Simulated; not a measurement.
# Dy3Ge4In2, r2SCAN: a self-consistent calculation at fixed positions

Program: an electronic-structure code (development build), plane waves with its own PAW datasets. The cell is a crystal's, with a point defect. It was generated, and needn't be a real material.

## Input

Lengths are in Å, energies in eV and positions fractional. Keys for the starting density, mixing and convergence are left out.

```yaml
crystal:
  lattice:
    - [7.191904, -0.112446, -0.062342]
    - [-0.112446, 7.286582, 0.056991]
    - [-0.038112, 0.034841, 4.389279]
  atoms:
    - { symbol: Dy, position: [0.152799, 0.677331, 0.438305] }
    - { symbol: Dy, position: [0.333809, 0.209807, 0.525724] }
    - { symbol: Dy, position: [0.832376, 0.32567, 0.50446] }
    - { symbol: Ge, position: [0.601677, 0.122233, 0.911316] }
    - { symbol: Ge, position: [0.882937, 0.628799, 0.029058] }
    - { symbol: Ge, position: [0.398935, 0.872214, 0.017824] }
    - { symbol: Ge, position: [0.135092, 0.37768, 0.967403] }
    - { symbol: In, position: [0.028786, 0.999336, 0.990577] }
    - { symbol: In, position: [0.460708, 0.461101, 0.939157] }
kpoints:
  mp_grid: { grid: [3, 3, 4], shift: [0.0, 0.5, 0.0] }
magnetization:
  spin_polarized: false
scf:
  occupations: { method: fermi_dirac }
  lower_state_search: standard
hamiltonian:
  pseudopotentials: { kind: paw }
  xc: r2scan
basis:
  ecutwfc: 500
```

## Result

- Free energy: -60277.7355 eV per cell, -6697.5262 eV per atom (its zero depends on the PAW datasets)
- Energy extrapolated to zero smearing: -60277.2735 eV per cell
- Valence electrons: 142
- k-points at the start of the run: 19
- Spin: not polarised

Electrons near each atom are the smooth valence density's integral over a sphere (radii in Å: Dy 1.40, Ge 1.40, In 1.40). The spheres may overlap, only waves up to 11 Å⁻¹ are summed, and the values aren't ionic charges.

| Atom | Electrons |
|---|---|
| Dy 1 | 17.90 |
| Dy 2 | 18.01 |
| Dy 3 | 17.80 |
| Ge 4 | 13.14 |
| Ge 5 | 12.95 |
| Ge 6 | 12.93 |
| Ge 7 | 13.30 |
| In 8 | 11.41 |
| In 9 | 11.67 |

Long-wave Fourier components of the smooth valence density, as its integral over the cell times exp(-iG·r), in electrons:

| h k l | d, Å | Re | Im |
|---|---|---|---|
| 0 1 0 | 7.283 | -11.3 | -19.4 |
| 1 0 0 | 7.189 | 7.67 | -20.6 |
| 1 -1 0 | 5.197 | -24.0 | -15.0 |
| 1 1 0 | 5.039 | -7.18 | 10.0 |
| 0 0 1 | 4.388 | 17.2 | 6.40 |
| 0 1 1 | 3.785 | 25.4 | 17.5 |
| 1 0 -1 | 3.774 | -4.89 | 15.9 |
| 0 1 -1 | 3.734 | -7.41 | 11.1 |
| 1 0 1 | 3.718 | -11.0 | -5.23 |
| 0 2 0 | 3.642 | -13.1 | -2.34 |
| 2 0 0 | 3.594 | 2.76 | 12.1 |
| 1 -1 -1 | 3.392 | 16.0 | 4.00 |
| 1 -1 1 | 3.315 | 11.2 | 15.4 |
| 1 1 -1 | 3.312 | -4.76 | 1.07 |

This state isn't known to be the ground state.
